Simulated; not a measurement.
# Mg2Cu4O6, r2SCAN: a self-consistent calculation at fixed positions

Program: an electronic-structure code (development build), plane waves with its own PAW datasets. The cell is strained, with displaced atoms. It was generated, and needn't be a real material.

## Input

Lengths are in Å, energies in eV and positions fractional. Keys for the starting density, mixing and convergence are left out.

```yaml
crystal:
  lattice:
    - [4.074941, -0.025562, 0.075262]
    - [-0.059751, 9.507261, -0.015338]
    - [0.060021, -0.005233, 3.180357]
  atoms:
    - { symbol: Mg, position: [0.268621, 0.248934, 0.385535] }
    - { symbol: Mg, position: [0.756476, 0.742616, 0.645996] }
    - { symbol: Cu, position: [0.767789, 0.084067, 0.802747] }
    - { symbol: Cu, position: [0.75385, 0.414757, 0.816271] }
    - { symbol: Cu, position: [0.243834, 0.911172, 0.19897] }
    - { symbol: Cu, position: [0.245596, 0.595173, 0.172156] }
    - { symbol: O, position: [0.747694, 0.254663, 0.464467] }
    - { symbol: O, position: [0.259779, 0.761022, 0.54313] }
    - { symbol: O, position: [0.242911, 0.094105, 0.853762] }
    - { symbol: O, position: [0.266605, 0.411505, 0.845694] }
    - { symbol: O, position: [0.742197, 0.904427, 0.13574] }
    - { symbol: O, position: [0.731922, 0.599394, 0.132931] }
kpoints:
  mp_grid: { grid: [5, 2, 6], shift: [0.5, 0.0, 0.0] }
magnetization:
  spin_polarized: false
scf:
  occupations: { method: fermi_dirac }
  lower_state_search: "off"
hamiltonian:
  pseudopotentials: { kind: paw }
  xc: r2scan
basis:
  ecutwfc: 500
```

## Result

- Free energy: -33790.1464 eV per cell, -2815.8455 eV per atom (its zero depends on the PAW datasets)
- Energy extrapolated to zero smearing: -33790.0639 eV per cell
- Valence electrons: 132
- k-points at the start of the run: 32
- Spin: not polarised

Electrons near each atom are the smooth valence density's integral over a sphere (radii in Å: Mg 1.40, Cu 1.40, O 0.95). The spheres may overlap, only waves up to 11 Å⁻¹ are summed, and the values aren't ionic charges.

| Atom | Electrons |
|---|---|
| Mg 1 | 9.52 |
| Mg 2 | 9.56 |
| Cu 3 | 18.83 |
| Cu 4 | 18.90 |
| Cu 5 | 19.03 |
| Cu 6 | 18.80 |
| O 7 | 5.74 |
| O 8 | 5.77 |
| O 9 | 5.69 |
| O 10 | 5.69 |
| O 11 | 5.68 |
| O 12 | 5.72 |

Long-wave Fourier components of the smooth valence density, as its integral over the cell times exp(-iG·r), in electrons:

| h k l | d, Å | Re | Im |
|---|---|---|---|
| 0 1 0 | 9.507 | 0.29 | 1.79 |
| 0 2 0 | 4.753 | 10.4 | -0.49 |
| 1 0 0 | 4.073 | 1.10 | -0.03 |
| 1 -1 0 | 3.760 | -14.3 | -1.23 |
| 1 1 0 | 3.727 | 18.7 | -0.93 |
| 0 0 1 | 3.179 | 15.1 | 2.21 |
| 0 3 0 | 3.169 | 2.23 | -0.50 |
| 1 -2 0 | 3.112 | 1.72 | 3.05 |
| 1 2 0 | 3.074 | 2.05 | 0.29 |
| 0 1 -1 | 3.017 | -26.1 | 3.65 |
| 0 1 1 | 3.012 | 20.8 | 1.50 |
| 0 2 -1 | 2.646 | 28.8 | -3.60 |
| 0 2 1 | 2.639 | 30.7 | 0.00 |
| 1 0 1 | 2.552 | -43.4 | 2.58 |

This state isn't known to be the ground state.
